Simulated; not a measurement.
# EuCl4, PBE: a self-consistent calculation at fixed positions

Program: an electronic-structure code (development build), plane waves with its own PAW datasets. The system is an isolated atom, molecule or cluster in a periodic box.

## Input

Lengths are in Å, energies in eV and positions fractional. Keys for the starting density, mixing and convergence are left out.

```yaml
crystal:
  lattice:
    - [16.815636, 0.0, 0.0]
    - [0.0, 16.815636, 0.0]
    - [0.0, 0.0, 16.815636]
  atoms:
    - { symbol: Eu, position: [0.5, 0.5, 0.5], spin: 7 }
    - { symbol: Cl, position: [0.668673691, 0.5, 0.5] }
    - { symbol: Cl, position: [0.5, 0.668673691, 0.5] }
    - { symbol: Cl, position: [0.331326309, 0.5, 0.5] }
    - { symbol: Cl, position: [0.5, 0.331326309, 0.5] }
kpoints:
  mp_grid: { grid: [1, 1, 1], shift: [0.0, 0.0, 0.0] }
magnetization:
  spin_polarized: true
scf:
  occupations: { method: cold, width: 0.1052 }
hamiltonian:
  pseudopotentials: { kind: paw }
  xc: pbe
basis:
  ecutwfc: 420
```

## Result

- Free energy: -13089.0754 eV per cell, -2617.8151 eV per atom (its zero depends on the PAW datasets)
- Energy extrapolated to zero smearing: -13089.0679 eV per cell
- Valence electrons: 45
- k-points at the start of the run: 1
- Spin: collinear
- Total spin moment of the cell: about 5.0 μB

Electrons near each atom are the smooth valence density's integral over a sphere (radii in Å: Eu 1.40, Cl 1.28). The spheres may overlap, only waves up to 11 Å⁻¹ are summed, and the values aren't ionic charges. The spin moments are the program's own, from other spheres that don't overlap.

| Atom | Electrons | Spin moment, μB |
|---|---|---|
| Eu 1 | 14.54 | 6.43 |
| Cl 2 | 6.04 | -0.34 |
| Cl 3 | 6.04 | -0.34 |
| Cl 4 | 6.04 | -0.34 |
| Cl 5 | 6.04 | -0.34 |

Long-wave Fourier components of the smooth valence density, as its integral over the cell times exp(-iG·r), in electrons:

| h k l | d, Å | Re | Im |
|---|---|---|---|
| 0 0 1 | 16.816 | -44.0 | 0.00 |
| 0 1 0 | 16.816 | -36.8 | 0.00 |
| 1 0 0 | 16.816 | -36.8 | 0.00 |
| 0 1 1 | 11.890 | 36.0 | 0.00 |
| 0 1 -1 | 11.890 | 36.0 | 0.00 |
| 1 0 1 | 11.890 | 36.0 | 0.00 |
| 1 0 -1 | 11.890 | 36.0 | 0.00 |
| 1 1 0 | 11.890 | 28.9 | 0.00 |
| 1 -1 0 | 11.890 | 28.9 | 0.00 |
| 1 1 1 | 9.709 | -28.4 | 0.00 |
| 1 1 -1 | 9.709 | -28.4 | 0.00 |
| 1 -1 1 | 9.709 | -28.4 | 0.00 |
| 1 -1 -1 | 9.709 | -28.4 | 0.00 |
| 0 0 2 | 8.408 | 41.2 | 0.00 |

This state isn't known to be the ground state.
